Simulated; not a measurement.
# Y2Rb2S4, PBE: a self-consistent calculation at fixed positions

Program: an electronic-structure code (development build), plane waves with its own PAW datasets. The cell is strained, with displaced atoms. It was generated, and needn't be a real material.

## Input

Lengths are in Å, energies in eV and positions fractional. Keys for the starting density, mixing and convergence are left out.

```yaml
crystal:
  lattice:
    - [6.012051, 3.324169, -0.078767]
    - [-1.999807, 3.316878, 0.032842]
    - [1.89903, 1.118788, 7.594847]
  atoms:
    - { symbol: "Y", position: [0.981271, 0.504619, 0.515005] }
    - { symbol: "Y", position: [0.514374, 0.971845, 0.483036] }
    - { symbol: Rb, position: [0.985601, 0.980849, 0.00361] }
    - { symbol: Rb, position: [0.502206, 0.454562, 0.993386] }
    - { symbol: S, position: [0.27868, 0.473372, 0.692491] }
    - { symbol: S, position: [0.795562, 0.004917, 0.684731] }
    - { symbol: S, position: [0.229758, 0.0212, 0.311567] }
    - { symbol: S, position: [0.718571, 0.485931, 0.315774] }
kpoints:
  mp_grid: { grid: [3, 5, 3], shift: [0.0, 0.0, 0.0] }
magnetization:
  spin_polarized: false
scf:
  occupations: { method: fermi_dirac, width: 0.0206 }
  lower_state_search: "off"
hamiltonian:
  pseudopotentials: { kind: paw }
  xc: pbe
basis:
  ecutwfc: 420
```

## Result

- Free energy: -17854.2985 eV per cell, -2231.7873 eV per atom (its zero depends on the PAW datasets)
- Energy extrapolated to zero smearing: -17854.2985 eV per cell
- Valence electrons: 64
- k-points at the start of the run: 23
- Spin: not polarised

Electrons near each atom are the smooth valence density's integral over a sphere (radii in Å: Y 1.40, Rb 1.40, S 1.32). The spheres may overlap, only waves up to 11 Å⁻¹ are summed, and the values aren't ionic charges.

| Atom | Electrons |
|---|---|
| Y 1 | 9.00 |
| Y 2 | 8.97 |
| Rb 3 | 7.49 |
| Rb 4 | 7.50 |
| S 5 | 5.39 |
| S 6 | 5.54 |
| S 7 | 5.41 |
| S 8 | 5.53 |

Long-wave Fourier components of the smooth valence density, as the integral over the cell of the density times exp(-iG·r), in electrons:

| h k l | d, Å | Re | Im |
|---|---|---|---|
| 0 0 1 | 7.619 | -11.8 | 0.10 |
| 1 0 0 | 6.614 | 0.12 | 2.33 |
| 1 0 1 | 5.827 | -0.01 | 0.71 |
| 1 0 -1 | 4.440 | -0.18 | -2.88 |
| 0 1 0 | 3.870 | 0.11 | -1.11 |
| 0 0 2 | 3.809 | 12.9 | 0.52 |
| 1 0 2 | 3.766 | 0.07 | -1.43 |
| 0 1 1 | 3.473 | 0.29 | -3.07 |
| 0 1 -1 | 3.428 | 0.08 | 0.05 |
| 1 -1 0 | 3.401 | 1.02 | -1.05 |
| 2 0 1 | 3.383 | -2.26 | 0.43 |
| 2 0 0 | 3.307 | 9.07 | 1.86 |
| 1 1 0 | 3.283 | -0.46 | 1.18 |
| 1 -1 1 | 3.259 | 8.27 | -1.24 |

This state isn't known to be the ground state.
